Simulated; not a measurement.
# Si2LuIr2, r2SCAN: a self-consistent calculation at fixed positions

Program: an electronic-structure code (development build), plane waves with its own PAW datasets. The cell is a known structure type with other elements put in, at an estimated volume. It was generated, and needn't be a real material.

## Input

Lengths are in Å, energies in eV and positions fractional. Keys for the starting density, mixing and convergence are left out.

```yaml
crystal:
  lattice:
    - [0.0, 4.01545387, 0.0]
    - [4.01545387, 0.0, 0.0]
    - [2.00772693, 2.00772693, -4.92782933]
  atoms:
    - { symbol: Si, position: [0.362, 0.362, 0.276] }
    - { symbol: Si, position: [0.638, 0.638, 0.724] }
    - { symbol: Lu, position: [0.0, 0.0, 0.0] }
    - { symbol: Ir, position: [0.75, 0.25, 0.5] }
    - { symbol: Ir, position: [0.25, 0.75, 0.5] }
kpoints:
  mp_grid: { grid: [5, 5, 4], shift: [0.0, 0.0, 0.0] }
magnetization:
  spin_polarized: false
scf:
  occupations: { method: cold, width: 0.0245 }
  lower_state_search: "off"
hamiltonian:
  pseudopotentials: { kind: paw }
  xc: r2scan
basis:
  ecutwfc: 500
```

## Result

- Free energy: -39924.1078 eV per cell, -7984.8216 eV per atom (its zero depends on the PAW datasets)
- Energy extrapolated to zero smearing: -39924.1076 eV per cell
- Valence electrons: 67
- k-points at the start of the run: 33
- Spin: not polarised

Electrons near each atom are the smooth valence density's integral over a sphere (radii in Å: Si 1.40, Lu 1.40, Ir 1.40). The spheres may overlap, only waves up to 11 Å⁻¹ are summed, and the values aren't ionic charges.

| Atom | Electrons |
|---|---|
| Si 1 | 4.42 |
| Si 2 | 4.42 |
| Lu 3 | 22.80 |
| Ir 4 | 16.60 |
| Ir 5 | 16.60 |

Long-wave Fourier components of the smooth valence density, as the integral over the cell of the density times exp(-iG·r), in electrons:

| h k l | d, Å | Re | Im |
|---|---|---|---|
| 0 0 1 | 4.928 | -7.16 | 0.00 |
| 0 1 0 | 3.719 | 16.9 | 0.00 |
| 0 1 1 | 3.719 | 16.8 | 0.00 |
| 1 0 0 | 3.719 | 16.9 | 0.00 |
| 1 0 1 | 3.719 | 16.8 | 0.00 |
| 1 1 1 | 2.839 | -0.60 | 0.00 |
| 1 -1 0 | 2.839 | -0.60 | 0.00 |
| 0 1 2 | 2.543 | 16.4 | 0.00 |
| 0 1 -1 | 2.543 | 16.4 | 0.00 |
| 1 0 2 | 2.543 | 16.4 | 0.00 |
| 1 0 -1 | 2.543 | 16.4 | 0.00 |
| 0 0 2 | 2.464 | 29.7 | 0.00 |
| 1 1 2 | 2.460 | 30.7 | 0.00 |
| 1 1 0 | 2.460 | 30.7 | 0.00 |

This state isn't known to be the ground state.
